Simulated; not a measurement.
# Ho2O2Cl, a composed functional: a self-consistent calculation at fixed positions

Program: an electronic-structure code (development build), plane waves with its own PAW datasets. The cell is a crystal's, with a point defect. It was generated, and needn't be a real material.

## Input

Lengths are in Å, energies in eV and positions fractional. Keys for the starting density, mixing and convergence are left out.

```yaml
crystal:
  lattice:
    - [3.793216, 0.005817, 0.03274]
    - [0.005817, 3.84629, 0.004895]
    - [0.055523, 0.008301, 6.507511]
  atoms:
    - { symbol: Ho, position: [0.986612, 0.510502, 0.171128] }
    - { symbol: Ho, position: [0.473136, 0.977719, 0.843467] }
    - { symbol: O, position: [0.025144, 0.996868, 0.998517] }
    - { symbol: O, position: [0.497772, 0.498058, 0.010948] }
    - { symbol: Cl, position: [0.028428, 0.502199, 0.633863] }
kpoints:
  mp_grid: { grid: [5, 5, 3], shift: [0.0, 0.0, 0.0] }
magnetization:
  spin_polarized: false
scf:
  occupations: { method: cold, width: 0.0843 }
  lower_state_search: "off"
hamiltonian:
  pseudopotentials: { kind: paw }
  xc:
    exchange: { pbe: { weight: 1.0, kappa: 0.964, mu: 0.2115 } }
    correlation: { pbe: { weight: 1.0, beta: 0.0339 } }
basis:
  ecutwfc: 420
```

## Result

- Free energy: -24898.1405 eV per cell, -4979.6281 eV per atom (its zero depends on the PAW datasets)
- Energy extrapolated to zero smearing: -24898.1477 eV per cell
- Valence electrons: 61
- k-points at the start of the run: 38
- Spin: not polarised

Electrons near each atom are the smooth valence density's integral over a sphere (radii in Å: Ho 1.40, O 0.95, Cl 1.28). The spheres may overlap, only waves up to 11 Å⁻¹ are summed, and the values aren't ionic charges.

| Atom | Electrons |
|---|---|
| Ho 1 | 19.26 |
| Ho 2 | 19.39 |
| O 3 | 5.82 |
| O 4 | 5.79 |
| Cl 5 | 6.26 |

Long-wave Fourier components of the smooth valence density, as its integral over the cell times exp(-iG·r), in electrons:

| h k l | d, Å | Re | Im |
|---|---|---|---|
| 0 0 1 | 6.507 | 26.8 | 3.37 |
| 0 1 0 | 3.846 | -4.86 | 3.33 |
| 1 0 0 | 3.793 | 4.69 | -3.02 |
| 0 1 1 | 3.315 | 2.93 | 23.7 |
| 0 1 -1 | 3.307 | 4.71 | -20.5 |
| 1 0 1 | 3.301 | -0.17 | -22.4 |
| 0 0 2 | 3.253 | -4.26 | -3.35 |
| 1 0 -1 | 3.253 | -7.30 | 20.0 |
| 1 1 0 | 2.705 | -19.2 | -3.95 |
| 1 -1 0 | 2.697 | -19.6 | -2.50 |
| 1 1 1 | 2.510 | 0.15 | -3.97 |
| 1 -1 1 | 2.500 | -4.15 | -3.66 |
| 1 0 2 | 2.491 | -0.03 | -22.9 |
| 0 1 2 | 2.487 | 1.43 | 22.8 |

This state isn't known to be the ground state.
